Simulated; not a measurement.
# FeLi2Se4, PBE: a self-consistent calculation at fixed positions

Program: an electronic-structure code (development build), plane waves with its own PAW datasets. The cell is a known structure type with other elements put in, at an estimated volume. It was generated, and needn't be a real material.

## Input

Lengths are in Å, energies in eV and positions fractional. Keys for the starting density, mixing and convergence are left out.

```yaml
crystal:
  lattice:
    - [3.769128, 0.0, 0.0]
    - [-1.884564, 3.264164, 0.0]
    - [0.0, 0.0, 12.435853]
  atoms:
    - { symbol: Fe, position: [0.0, 0.0, 0.5] }
    - { symbol: Li, position: [0.3333, 0.6667, 0.2092] }
    - { symbol: Li, position: [0.6667, 0.3333, 0.7908] }
    - { symbol: Se, position: [0.3333, 0.6667, 0.8694] }
    - { symbol: Se, position: [0.6667, 0.3333, 0.1306] }
    - { symbol: Se, position: [0.3333, 0.6667, 0.3927] }
    - { symbol: Se, position: [0.6667, 0.3333, 0.6073] }
kpoints:
  mp_grid: { grid: [6, 6, 2], shift: [0.0, 0.0, 0.5] }
magnetization:
  spin_polarized: false
scf:
  occupations: { method: fermi_dirac }
  lower_state_search: "off"
hamiltonian:
  pseudopotentials: { kind: paw }
  xc: pbe
basis:
  ecutwfc: 420
```

## Result

- Free energy: -26766.9520 eV per cell, -3823.8503 eV per atom (its zero depends on the PAW datasets)
- Energy extrapolated to zero smearing: -26766.7664 eV per cell
- Valence electrons: 86
- k-points at the start of the run: 21
- Spin: not polarised

Electrons near each atom are the smooth valence density's integral over a sphere (radii in Å: Fe 1.40, Li 1.40, Se 1.40). The spheres may overlap, only waves up to 11 Å⁻¹ are summed, and the values aren't ionic charges.

| Atom | Electrons |
|---|---|
| Fe 1 | 15.50 |
| Li 2 | 3.21 |
| Li 3 | 3.21 |
| Se 4 | 14.77 |
| Se 5 | 14.77 |
| Se 6 | 14.93 |
| Se 7 | 14.93 |

Long-wave Fourier components of the smooth valence density, as its integral over the cell times exp(-iG·r), in electrons:

| h k l | d, Å | Re | Im |
|---|---|---|---|
| 0 0 1 | 12.436 | -17.2 | 0.00 |
| 0 0 2 | 6.218 | 14.5 | 0.00 |
| 0 0 3 | 4.145 | -25.0 | 0.00 |
| 0 1 0 | 3.264 | -12.8 | 0.00 |
| 1 0 0 | 3.264 | -12.8 | 0.00 |
| 1 -1 0 | 3.264 | -12.9 | 0.00 |
| 0 1 1 | 3.157 | -9.95 | 0.00 |
| 0 1 -1 | 3.157 | -12.2 | 0.00 |
| 1 0 1 | 3.157 | -12.2 | 0.00 |
| 1 0 -1 | 3.157 | -9.95 | 0.00 |
| 1 -1 1 | 3.157 | -9.95 | 0.00 |
| 1 -1 -1 | 3.157 | -12.2 | 0.00 |
| 0 0 4 | 3.109 | -28.3 | 0.00 |
| 0 1 2 | 2.890 | -23.4 | 0.00 |

This state isn't known to be the ground state.
